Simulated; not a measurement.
# TiWO6Y2, LDA +U: a self-consistent calculation at fixed positions

Program: an electronic-structure code (development build), plane waves with its own PAW datasets. The cell is a known structure type with other elements put in, at an estimated volume. It was generated, and needn't be a real material.

## Input

Lengths are in Å, energies in eV and positions fractional. Keys for the starting density, mixing and convergence are left out.

```yaml
crystal:
  lattice:
    - [0.0, 3.90034583, 3.90034583]
    - [3.90034583, 0.0, 3.90034583]
    - [3.90034583, 3.90034583, 0.0]
  atoms:
    - { symbol: Ti, position: [0.5, 0.5, 0.5] }
    - { symbol: W, position: [0.0, 0.0, 0.0] }
    - { symbol: O, position: [0.725, 0.275, 0.275] }
    - { symbol: O, position: [0.275, 0.725, 0.275] }
    - { symbol: O, position: [0.275, 0.725, 0.725] }
    - { symbol: O, position: [0.725, 0.275, 0.725] }
    - { symbol: O, position: [0.275, 0.275, 0.725] }
    - { symbol: O, position: [0.725, 0.725, 0.275] }
    - { symbol: "Y", position: [0.25, 0.25, 0.25] }
    - { symbol: "Y", position: [0.75, 0.75, 0.75] }
kpoints:
  mp_grid: { grid: [4, 4, 4], shift: [0.0, 0.0, 0.0] }
magnetization:
  spin_polarized: true
scf:
  occupations: { method: fermi_dirac }
hamiltonian:
  pseudopotentials: { kind: paw }
  xc: lda
  hubbard:
    projectors: all-electron-ortho-atomic
    sites:
      - { species: Ti, l: d, u_eff: 2.24 }
      - { species: O, l: p, u_eff: 5.34 }
    v: [{ species: [Ti, O], l: [d, p], v: 0.96, r_cut: 2.106 }]
basis:
  ecutwfc: 420
```

## Result

- Free energy: -23395.8342 eV per cell, -2339.5834 eV per atom (its zero depends on the PAW datasets)
- Energy extrapolated to zero smearing: -23395.7471 eV per cell
- Valence electrons: 84
- k-points at the start of the run: 8
- Spin: collinear, with every site's spin moment under 0.01 μB

Electrons near each atom are the smooth valence density's integral over a sphere (radii in Å: Ti 1.40, W 1.40, O 0.95, Y 1.40). The spheres may overlap, only waves up to 11 Å⁻¹ are summed, and the values aren't ionic charges.

| Atom | Electrons |
|---|---|
| Ti 1 | 14.77 |
| W 2 | 12.55 |
| O 3 | 5.84 |
| O 4 | 5.84 |
| O 5 | 5.84 |
| O 6 | 5.84 |
| O 7 | 5.84 |
| O 8 | 5.84 |
| Y 9 | 8.58 |
| Y 10 | 8.58 |

Long-wave Fourier components of the smooth valence density, as its integral over the cell times exp(-iG·r), in electrons:

| h k l | d, Å | Re | Im |
|---|---|---|---|
| 0 1 0 | 4.504 | -4.11 | 0.00 |
| 1 0 0 | 4.504 | -4.11 | 0.00 |
| 0 0 1 | 4.504 | -4.11 | 0.00 |
| 1 1 1 | 4.504 | -4.11 | 0.00 |
| 1 1 0 | 3.900 | 15.5 | 0.00 |
| 0 1 1 | 3.900 | 15.5 | 0.00 |
| 1 0 1 | 3.900 | 15.5 | 0.00 |
| 1 -1 0 | 2.758 | 15.0 | 0.00 |
| 0 1 -1 | 2.758 | 15.0 | 0.00 |
| 1 0 -1 | 2.758 | 15.0 | 0.00 |
| 1 2 1 | 2.758 | 15.0 | 0.00 |
| 2 1 1 | 2.758 | 15.0 | 0.00 |
| 1 1 2 | 2.758 | 15.0 | 0.00 |
| 0 2 1 | 2.352 | 0.55 | 0.00 |

This state isn't known to be the ground state.
